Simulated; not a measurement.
# Pb6Tm2, PBE: a self-consistent calculation at fixed positions

Program: an electronic-structure code (development build), plane waves with its own PAW datasets. The cell is a crystal's, with a point defect. It was generated, and needn't be a real material.

## Input

Lengths are in Å, energies in eV and positions fractional. Keys for the starting density, mixing and convergence are left out.

```yaml
crystal:
  lattice:
    - [9.450793, -0.117208, -0.205611]
    - [-0.058604, 4.598881, -0.090952]
    - [-0.102805, -0.090952, 4.865625]
  atoms:
    - { symbol: Pb, position: [0.952191, 0.021572, 0.959331] }
    - { symbol: Tm, position: [0.484623, 0.054922, 0.030841] }
    - { symbol: Pb, position: [0.972244, 0.535092, 0.563207] }
    - { symbol: Tm, position: [0.532689, 0.529964, 0.476364] }
    - { symbol: Pb, position: [0.247052, 0.005405, 0.463641] }
    - { symbol: Pb, position: [0.777245, 0.997696, 0.529701] }
    - { symbol: Pb, position: [0.266362, 0.467684, 0.071335] }
    - { symbol: Pb, position: [0.740779, 0.48635, 0.960767] }
kpoints:
  mp_grid: { grid: [2, 4, 4], shift: [0.0, 0.0, 0.0] }
magnetization:
  spin_polarized: false
scf:
  occupations: { method: fermi_dirac }
  lower_state_search: "off"
hamiltonian:
  pseudopotentials: { kind: paw }
  xc: pbe
basis:
  ecutwfc: 420
```

## Result

- Free energy: -97258.4562 eV per cell, -12157.3070 eV per atom (its zero depends on the PAW datasets)
- Energy extrapolated to zero smearing: -97258.0877 eV per cell
- Valence electrons: 130
- k-points at the start of the run: 20
- Spin: not polarised

Electrons near each atom are the smooth valence density's integral over a sphere (radii in Å: Pb 1.40, Tm 1.40). The spheres may overlap, only waves up to 11 Å⁻¹ are summed, and the values aren't ionic charges.

| Atom | Electrons |
|---|---|
| Pb 1 | 12.22 |
| Tm 2 | 21.00 |
| Pb 3 | 12.14 |
| Tm 4 | 20.98 |
| Pb 5 | 12.11 |
| Pb 6 | 12.33 |
| Pb 7 | 12.17 |
| Pb 8 | 12.27 |

Long-wave Fourier components of the smooth valence density, as its integral over the cell times exp(-iG·r), in electrons:

| h k l | d, Å | Re | Im |
|---|---|---|---|
| 1 0 0 | 9.442 | -17.7 | 8.24 |
| 0 0 1 | 4.859 | -0.56 | -2.31 |
| 2 0 0 | 4.721 | 13.6 | 9.62 |
| 0 1 0 | 4.595 | -0.41 | -5.25 |
| 1 0 -1 | 4.399 | 8.85 | -16.8 |
| 1 0 1 | 4.246 | -15.3 | 9.51 |
| 1 -1 0 | 4.175 | 6.66 | -8.52 |
| 1 1 0 | 4.090 | 0.85 | -0.55 |
| 2 0 -1 | 3.462 | 3.09 | 8.73 |
| 0 1 -1 | 3.406 | 17.1 | -13.1 |
| 2 -1 0 | 3.337 | -2.97 | 12.7 |
| 2 0 1 | 3.315 | -1.33 | 11.0 |
| 0 1 1 | 3.275 | 13.6 | -13.8 |
| 2 1 0 | 3.250 | 2.19 | 13.5 |

This state isn't known to be the ground state.
